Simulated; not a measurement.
# Ba2Au4S4, PBE: a self-consistent calculation at fixed positions

Program: an electronic-structure code (development build), plane waves with its own PAW datasets. The cell is a crystal's, with a point defect. It was generated, and needn't be a real material.

## Input

Lengths are in Å, energies in eV and positions fractional. Keys for the starting density, mixing and convergence are left out.

```yaml
crystal:
  lattice:
    - [-0.032304, 6.453009, -0.015816]
    - [6.420494, -0.032304, 0.039129]
    - [3.154942, 3.226178, -6.410409]
  atoms:
    - { symbol: Ba, position: [0.343268, 0.588828, 0.79037] }
    - { symbol: Ba, position: [0.586169, 0.392497, 0.260296] }
    - { symbol: Au, position: [0.000732, 0.548236, 0.485361] }
    - { symbol: Au, position: [0.512232, 0.012114, 0.004904] }
    - { symbol: S, position: [0.980033, 0.021335, 0.496227] }
    - { symbol: Au, position: [0.007108, 0.009509, 0.966697] }
    - { symbol: Au, position: [0.156358, 0.392521, 0.20347] }
    - { symbol: S, position: [0.366146, 0.145604, 0.726836] }
    - { symbol: S, position: [0.893858, 0.616789, 0.74212] }
    - { symbol: S, position: [0.607745, 0.864489, 0.280849] }
kpoints:
  mp_grid: { grid: [3, 3, 3], shift: [0.5, 0.5, 0.5] }
magnetization:
  spin_polarized: false
scf:
  occupations: { method: fermi_dirac }
  lower_state_search: "off"
hamiltonian:
  pseudopotentials: { kind: paw }
  xc: pbe
basis:
  ecutwfc: 420
```

## Result

- Free energy: -68109.2068 eV per cell, -6810.9207 eV per atom (its zero depends on the PAW datasets)
- Energy extrapolated to zero smearing: -68109.2017 eV per cell
- Valence electrons: 120
- k-points at the start of the run: 14
- Spin: not polarised

Electrons near each atom are the smooth valence density's integral over a sphere (radii in Å: Ba 1.40, Au 1.40, S 1.32). The spheres may overlap, only waves up to 11 Å⁻¹ are summed, and the values aren't ionic charges.

| Atom | Electrons |
|---|---|
| Ba 1 | 7.44 |
| Ba 2 | 7.36 |
| Au 3 | 18.05 |
| Au 4 | 17.78 |
| S 5 | 5.16 |
| Au 6 | 17.92 |
| Au 7 | 18.02 |
| S 8 | 5.53 |
| S 9 | 5.64 |
| S 10 | 5.35 |

Long-wave Fourier components of the smooth valence density, as its integral over the cell times exp(-iG·r), in electrons:

| h k l | d, Å | Re | Im |
|---|---|---|---|
| 0 0 1 | 6.422 | 15.8 | -10.0 |
| 1 0 1 | 5.777 | -18.6 | -5.78 |
| 0 1 0 | 5.771 | 0.28 | -5.92 |
| 1 0 0 | 5.755 | 17.3 | -12.6 |
| 0 1 1 | 5.715 | 24.6 | 3.95 |
| 1 -1 0 | 4.574 | -7.05 | 8.36 |
| 1 1 1 | 4.529 | 10.7 | 12.0 |
| 1 -1 1 | 3.747 | 23.6 | 10.6 |
| 1 1 0 | 3.710 | -23.9 | 11.4 |
| 1 -1 -1 | 3.704 | -4.32 | 6.78 |
| 1 1 2 | 3.692 | 3.57 | 13.2 |
| 0 1 -1 | 3.582 | 40.9 | -17.6 |
| 1 0 2 | 3.575 | 11.4 | 11.9 |
| 1 0 -1 | 3.559 | -12.2 | -3.64 |

This state isn't known to be the ground state.
